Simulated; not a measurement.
# Hf6B6Ni4, PBE: a self-consistent calculation at fixed positions

Program: an electronic-structure code (development build), plane waves with its own PAW datasets. The cell is a known structure type with other elements put in, at an estimated volume. It was generated, and needn't be a real material.

## Input

Lengths are in Å, energies in eV and positions fractional. Keys for the starting density, mixing and convergence are left out.

```yaml
crystal:
  lattice:
    - [3.56701, 0.0, 0.0]
    - [1.783505, -4.59121, 0.0]
    - [0.0, 0.0, -12.106978]
  atoms:
    - { symbol: Hf, position: [0.1337, 0.7326, 0.75] }
    - { symbol: Hf, position: [0.8663, 0.2674, 0.25] }
    - { symbol: B, position: [0.8342, 0.3316, 0.75] }
    - { symbol: B, position: [0.1658, 0.6684, 0.25] }
    - { symbol: B, position: [0.109, 0.782, 0.9612] }
    - { symbol: B, position: [0.891, 0.218, 0.4612] }
    - { symbol: B, position: [0.891, 0.218, 0.0388] }
    - { symbol: B, position: [0.109, 0.782, 0.5388] }
    - { symbol: Ni, position: [0.7166, 0.5668, 0.9156] }
    - { symbol: Ni, position: [0.2834, 0.4332, 0.4156] }
    - { symbol: Ni, position: [0.2834, 0.4332, 0.0844] }
    - { symbol: Ni, position: [0.7166, 0.5668, 0.5844] }
    - { symbol: Hf, position: [0.4268, 0.1464, 0.8823] }
    - { symbol: Hf, position: [0.5732, 0.8536, 0.3823] }
    - { symbol: Hf, position: [0.5732, 0.8536, 0.1177] }
    - { symbol: Hf, position: [0.4268, 0.1464, 0.6177] }
kpoints:
  mp_grid: { grid: [5, 4, 2], shift: [0.5, 0.0, 0.5] }
magnetization:
  spin_polarized: false
scf:
  occupations: { method: fermi_dirac, width: 0.0766 }
  lower_state_search: "off"
hamiltonian:
  pseudopotentials: { kind: paw }
  xc: pbe
basis:
  ecutwfc: 420
```

## Result

- Free energy: -118631.4776 eV per cell, -7414.4674 eV per atom (its zero depends on the PAW datasets)
- Energy extrapolated to zero smearing: -118631.3523 eV per cell
- Valence electrons: 246
- k-points at the start of the run: 11
- Spin: not polarised

Electrons near each atom are the smooth valence density's integral over a sphere (radii in Å: Hf 1.40, B 1.15, Ni 1.38). The spheres may overlap, only waves up to 11 Å⁻¹ are summed, and the values aren't ionic charges.

| Atom | Electrons |
|---|---|
| Hf 1 | 24.10 |
| Hf 2 | 24.10 |
| B 3 | 2.86 |
| B 4 | 2.86 |
| B 5 | 2.85 |
| B 6 | 2.85 |
| B 7 | 2.85 |
| B 8 | 2.85 |
| Ni 9 | 18.25 |
| Ni 10 | 18.25 |
| Ni 11 | 18.25 |
| Ni 12 | 18.25 |
| Hf 13 | 24.16 |
| Hf 14 | 24.16 |
| Hf 15 | 24.16 |
| Hf 16 | 24.16 |

Long-wave Fourier components of the smooth valence density, as its integral over the cell times exp(-iG·r), in electrons:

| h k l | d, Å | Re | Im |
|---|---|---|---|
| 0 0 2 | 6.053 | -1.59 | 0.00 |
| 0 1 0 | 4.591 | -10.8 | 0.00 |
| 0 1 1 | 4.293 | -7.83 | 0.00 |
| 0 1 -1 | 4.293 | 7.83 | 0.00 |
| 0 1 2 | 3.658 | -14.7 | 0.00 |
| 0 1 -2 | 3.658 | -14.7 | 0.00 |
| 1 0 0 | 3.325 | -47.0 | 0.00 |
| 1 1 0 | 3.325 | -47.0 | 0.00 |
| 1 0 1 | 3.206 | 19.2 | 0.00 |
| 1 0 -1 | 3.206 | -19.2 | 0.00 |
| 1 1 1 | 3.206 | -19.2 | 0.00 |
| 1 1 -1 | 3.206 | 19.2 | 0.00 |
| 0 1 3 | 3.031 | 50.6 | 0.00 |
| 0 1 -3 | 3.031 | -50.6 | 0.00 |

This state isn't known to be the ground state.
